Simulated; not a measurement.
# OsCaBa2O6, r2SCAN +U: a self-consistent calculation at fixed positions

Program: an electronic-structure code (development build), plane waves with its own PAW datasets. The cell is a known structure type with other elements put in, at an estimated volume. It was generated, and needn't be a real material.

## Input

Lengths are in Å, energies in eV and positions fractional. Keys for the starting density, mixing and convergence are left out.

```yaml
crystal:
  lattice:
    - [0.0, 4.16181481, 4.16181481]
    - [4.16181481, 0.0, 4.16181481]
    - [4.16181481, 4.16181481, 0.0]
  atoms:
    - { symbol: Os, position: [0.0, 0.0, 0.0], spin: 2.0 }
    - { symbol: Ca, position: [0.5, 0.5, 0.5] }
    - { symbol: Ba, position: [0.25, 0.25, 0.25] }
    - { symbol: Ba, position: [0.75, 0.75, 0.75] }
    - { symbol: O, position: [0.773918964, 0.226081036, 0.226081036] }
    - { symbol: O, position: [0.226081036, 0.773918964, 0.773918964] }
    - { symbol: O, position: [0.226081036, 0.773918964, 0.226081036] }
    - { symbol: O, position: [0.773918964, 0.226081036, 0.773918964] }
    - { symbol: O, position: [0.226081036, 0.226081036, 0.773918964] }
    - { symbol: O, position: [0.773918964, 0.773918964, 0.226081036] }
kpoints:
  mp_grid: { grid: [4, 4, 4], shift: [0.0, 0.0, 0.0] }
magnetization:
  spin_polarized: true
scf:
  occupations: { method: fermi_dirac }
hamiltonian:
  pseudopotentials: { kind: paw }
  xc: r2scan
  hubbard:
    projectors: all-electron-ortho-atomic
    sites: [{ species: Os, l: d, u_eff: 2.38 }]
basis:
  ecutwfc: 500
```

## Result

- Free energy: -28566.8551 eV per cell, -2856.6855 eV per atom (its zero depends on the PAW datasets)
- Energy extrapolated to zero smearing: -28566.7934 eV per cell
- Valence electrons: 82
- k-points at the start of the run: 8
- Spin: collinear
- Total spin moment of the cell: about 2.0 μB

Electrons near each atom are the smooth valence density's integral over a sphere (radii in Å: Os 1.40, Ca 1.40, Ba 1.40, O 0.95). The spheres may overlap, only waves up to 11 Å⁻¹ are summed, and the values aren't ionic charges. The spin moments are the program's own, from other spheres that don't overlap.

| Atom | Electrons | Spin moment, μB |
|---|---|---|
| Os 1 | 16.20 | 0.94 |
| Ca 2 | 8.76 | 0.01 |
| Ba 3 | 7.35 | 0.01 |
| Ba 4 | 7.35 | 0.01 |
| O 5 | 5.77 | 0.05 |
| O 6 | 5.77 | 0.05 |
| O 7 | 5.77 | 0.05 |
| O 8 | 5.77 | 0.05 |
| O 9 | 5.77 | 0.05 |
| O 10 | 5.77 | 0.05 |

Eigenvalues of the Hubbard occupation matrices (spin up; spin down):

- Os 1 5d: 0.48 0.48 0.85 0.85 0.85; 0.39 0.39 0.39 0.46 0.46

Long-wave Fourier components of the smooth valence density, as its integral over the cell times exp(-iG·r), in electrons:

| h k l | d, Å | Re | Im |
|---|---|---|---|
| 0 0 1 | 4.806 | 9.52 | 0.00 |
| 0 1 0 | 4.806 | 9.52 | 0.00 |
| 1 0 0 | 4.806 | 9.52 | 0.00 |
| 1 1 1 | 4.806 | 9.52 | 0.00 |
| 0 1 1 | 4.162 | 18.6 | 0.00 |
| 1 0 1 | 4.162 | 18.6 | 0.00 |
| 1 1 0 | 4.162 | 18.6 | 0.00 |
| 0 1 -1 | 2.943 | 12.6 | 0.00 |
| 1 0 -1 | 2.943 | 12.6 | 0.00 |
| 1 1 2 | 2.943 | 12.6 | 0.00 |
| 1 2 1 | 2.943 | 12.6 | 0.00 |
| 1 -1 0 | 2.943 | 12.6 | 0.00 |
| 2 1 1 | 2.943 | 12.6 | 0.00 |
| 0 1 2 | 2.510 | 1.32 | 0.00 |

This state isn't known to be the ground state.
